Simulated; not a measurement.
# Mg2Ba2Si2, PBE: a self-consistent calculation at fixed positions

Program: an electronic-structure code (development build), plane waves with its own PAW datasets. The cell is strained, with displaced atoms. It was generated, and needn't be a real material.

## Input

Lengths are in Å, energies in eV and positions fractional. Keys for the starting density, mixing and convergence are left out.

```yaml
crystal:
  lattice:
    - [4.505171, -0.119647, -0.050277]
    - [-0.119647, 4.592282, 0.057213]
    - [-0.08583, 0.097671, 7.925733]
  atoms:
    - { symbol: Mg, position: [0.004232, 0.027525, 0.008609] }
    - { symbol: Mg, position: [0.499872, 0.497095, 0.9985] }
    - { symbol: Ba, position: [0.480923, 0.003952, 0.673886] }
    - { symbol: Ba, position: [0.021277, 0.505471, 0.341496] }
    - { symbol: Si, position: [0.464422, 0.972153, 0.194126] }
    - { symbol: Si, position: [0.016274, 0.50321, 0.784323] }
kpoints:
  mp_grid: { grid: [4, 4, 3], shift: [0.5, 0.0, 0.0] }
magnetization:
  spin_polarized: false
scf:
  occupations: { method: fermi_dirac }
  lower_state_search: "off"
hamiltonian:
  pseudopotentials: { kind: paw }
  xc: pbe
basis:
  ecutwfc: 420
```

## Result

- Free energy: -17020.3233 eV per cell, -2836.7205 eV per atom (its zero depends on the PAW datasets)
- Energy extrapolated to zero smearing: -17020.3066 eV per cell
- Valence electrons: 48
- k-points at the start of the run: 24
- Spin: not polarised

Electrons near each atom are the smooth valence density's integral over a sphere (radii in Å: Mg 1.40, Ba 1.40, Si 1.40). The spheres may overlap, only waves up to 11 Å⁻¹ are summed, and the values aren't ionic charges.

| Atom | Electrons |
|---|---|
| Mg 1 | 9.04 |
| Mg 2 | 9.01 |
| Ba 3 | 7.42 |
| Ba 4 | 7.40 |
| Si 5 | 3.25 |
| Si 6 | 3.19 |

Long-wave Fourier components of the smooth valence density, as the integral over the cell of the density times exp(-iG·r), in electrons:

| h k l | d, Å | Re | Im |
|---|---|---|---|
| 0 0 1 | 7.923 | 12.3 | 0.14 |
| 0 1 0 | 4.587 | -0.14 | -1.03 |
| 1 0 0 | 4.500 | 0.02 | -2.52 |
| 0 1 1 | 4.011 | 1.09 | 3.03 |
| 0 0 2 | 3.961 | 7.03 | -0.71 |
| 1 0 -1 | 3.949 | -0.42 | 5.58 |
| 0 1 -1 | 3.929 | 0.06 | -5.78 |
| 1 0 1 | 3.878 | -0.94 | -5.11 |
| 1 -1 0 | 3.299 | 3.81 | 0.83 |
| 1 1 0 | 3.131 | 4.68 | -1.38 |
| 1 -1 -1 | 3.082 | 16.7 | 1.45 |
| 0 1 2 | 3.034 | -0.73 | -9.64 |
| 1 -1 1 | 3.011 | 17.7 | 0.47 |
| 1 0 -2 | 3.005 | 0.43 | -5.60 |

This state isn't known to be the ground state.
